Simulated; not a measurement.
# Sb4Ag2Ce2, PBE +U: a self-consistent calculation at fixed positions

Program: an electronic-structure code (development build), plane waves with its own PAW datasets. The cell is strained, with displaced atoms. It was generated, and needn't be a real material.

## Input

Lengths are in Å, energies in eV and positions fractional. Keys for the starting density, mixing and convergence are left out.

```yaml
crystal:
  lattice:
    - [4.348351, -0.002254, -0.019016]
    - [-0.002254, 4.323162, 0.008313]
    - [-0.04672, 0.020424, 10.723651]
  atoms:
    - { symbol: Sb, position: [0.750083, 0.239496, 0.014827], spin: 0.0 }
    - { symbol: Sb, position: [0.28707, 0.830166, 0.995659], spin: 0.0 }
    - { symbol: Ag, position: [0.711969, 0.262302, 0.506556], spin: 0.0 }
    - { symbol: Ag, position: [0.244789, 0.763797, 0.505333], spin: 0.0 }
    - { symbol: Sb, position: [0.25888, 0.262986, 0.679189], spin: 0.0 }
    - { symbol: Sb, position: [0.785079, 0.759762, 0.315583], spin: 0.0 }
    - { symbol: Ce, position: [0.266971, 0.250846, 0.22196], spin: 1.0 }
    - { symbol: Ce, position: [0.752553, 0.72581, 0.75454], spin: 1.0 }
kpoints:
  mp_grid: { grid: [4, 4, 2], shift: [0.5, 0.0, 0.5] }
magnetization:
  spin_polarized: true
scf:
  occupations: { method: fermi_dirac, width: 0.0161 }
  lower_state_search: full
hamiltonian:
  pseudopotentials: { kind: paw }
  xc: pbe
  hubbard:
    projectors: all-electron-ortho-atomic
    sites: [{ species: Ce, l: f, u_eff: 5.88 }]
basis:
  ecutwfc: 420
```

## Result

- Free energy: -54273.2889 eV per cell, -6784.1611 eV per atom (its zero depends on the PAW datasets)
- Energy extrapolated to zero smearing: -54273.2875 eV per cell
- Valence electrons: 122
- k-points at the start of the run: 16
- Spin: collinear
- Total spin moment of the cell: about -0.1 μB

Electrons near each atom are the smooth valence density's integral over a sphere (radii in Å: Sb 1.40, Ag 1.40, Ce 1.40). The spheres may overlap, only waves up to 11 Å⁻¹ are summed, and the values aren't ionic charges. The spin moments are the program's own, from other spheres that don't overlap.

| Atom | Electrons | Spin moment, μB |
|---|---|---|
| Sb 1 | 13.24 | -0.01 |
| Sb 2 | 13.23 | 0.00 |
| Ag 3 | 18.08 | -0.01 |
| Ag 4 | 18.08 | -0.01 |
| Sb 5 | 13.29 | -0.02 |
| Sb 6 | 13.20 | -0.01 |
| Ce 7 | 9.39 | -1.00 |
| Ce 8 | 9.33 | 0.98 |

Long-wave Fourier components of the smooth valence density, as its integral over the cell times exp(-iG·r), in electrons:

| h k l | d, Å | Re | Im |
|---|---|---|---|
| 0 0 1 | 10.723 | -17.8 | 0.38 |
| 0 0 2 | 5.362 | 24.6 | -7.10 |
| 1 0 0 | 4.348 | -4.59 | -0.36 |
| 0 1 0 | 4.323 | 4.97 | -1.48 |
| 1 0 -1 | 4.042 | -7.75 | 2.22 |
| 1 0 1 | 4.017 | 7.19 | -2.04 |
| 0 1 1 | 4.015 | 11.3 | -4.34 |
| 0 1 -1 | 4.004 | 0.49 | 0.39 |
| 0 0 3 | 3.574 | 7.62 | 1.40 |
| 1 0 -2 | 3.392 | 8.63 | -3.28 |
| 0 1 2 | 3.372 | -13.0 | -0.62 |
| 1 0 2 | 3.363 | -19.9 | 1.35 |
| 0 1 -2 | 3.359 | 25.6 | -2.89 |
| 1 -1 0 | 3.067 | -15.5 | -9.84 |

This state isn't known to be the ground state. An open f shell has many self-consistent states, and a run often ends in a higher one.
